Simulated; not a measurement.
# Sb2Pr, PBE: a self-consistent calculation at fixed positions

Program: an electronic-structure code (development build), plane waves with its own PAW datasets. The cell is a known structure type with other elements put in, at an estimated volume. It was generated, and needn't be a real material.

## Input

Lengths are in Å, energies in eV and positions fractional. Keys for the starting density, mixing and convergence are left out.

```yaml
crystal:
  lattice:
    - [4.772475, 0.0, 0.0]
    - [-2.386237, 4.133086, 0.0]
    - [0.0, 0.0, 4.779165]
  atoms:
    - { symbol: Sb, position: [0.3333, 0.6667, 0.5] }
    - { symbol: Sb, position: [0.6666, 0.3333, 0.5] }
    - { symbol: Pr, position: [0.0, 0.0, 0.0] }
kpoints:
  mp_grid: { grid: [4, 4, 4], shift: [0.0, 0.0, 0.0] }
magnetization:
  spin_polarized: false
scf:
  occupations: { method: fermi_dirac, width: 0.0372 }
  lower_state_search: "off"
hamiltonian:
  pseudopotentials: { kind: paw }
  xc: pbe
basis:
  ecutwfc: 420
```

## Result

- Free energy: -19903.3015 eV per cell, -6634.4338 eV per atom (its zero depends on the PAW datasets)
- Energy extrapolated to zero smearing: -19903.2460 eV per cell
- Valence electrons: 43
- k-points at the start of the run: 21
- Spin: not polarised

Electrons near each atom are the smooth valence density's integral over a sphere (radii in Å: Sb 1.40, Pr 1.40). The spheres may overlap, only waves up to 11 Å⁻¹ are summed, and the values aren't ionic charges.

| Atom | Electrons |
|---|---|
| Sb 1 | 13.24 |
| Sb 2 | 13.24 |
| Pr 3 | 10.35 |

Long-wave Fourier components of the smooth valence density, as its integral over the cell times exp(-iG·r), in electrons:

| h k l | d, Å | Re | Im |
|---|---|---|---|
| 0 0 1 | 4.779 | -14.8 | 0.00 |
| 0 1 0 | 4.133 | -3.10 | 0.00 |
| 1 0 0 | 4.133 | -3.10 | 0.00 |
| 1 -1 0 | 4.133 | -3.10 | 0.00 |
| 0 1 1 | 3.126 | 15.0 | 0.00 |
| 0 1 -1 | 3.126 | 15.0 | 0.00 |
| 1 0 1 | 3.126 | 15.0 | 0.00 |
| 1 0 -1 | 3.126 | 15.0 | 0.00 |
| 1 -1 1 | 3.126 | 15.0 | 0.00 |
| 1 -1 -1 | 3.126 | 15.0 | 0.00 |
| 0 0 2 | 2.390 | 18.0 | 0.00 |
| 1 1 0 | 2.386 | 18.2 | 0.00 |
| 1 -2 0 | 2.386 | 18.2 | 0.00 |
| 2 -1 0 | 2.386 | 18.2 | 0.01 |

This state isn't known to be the ground state.
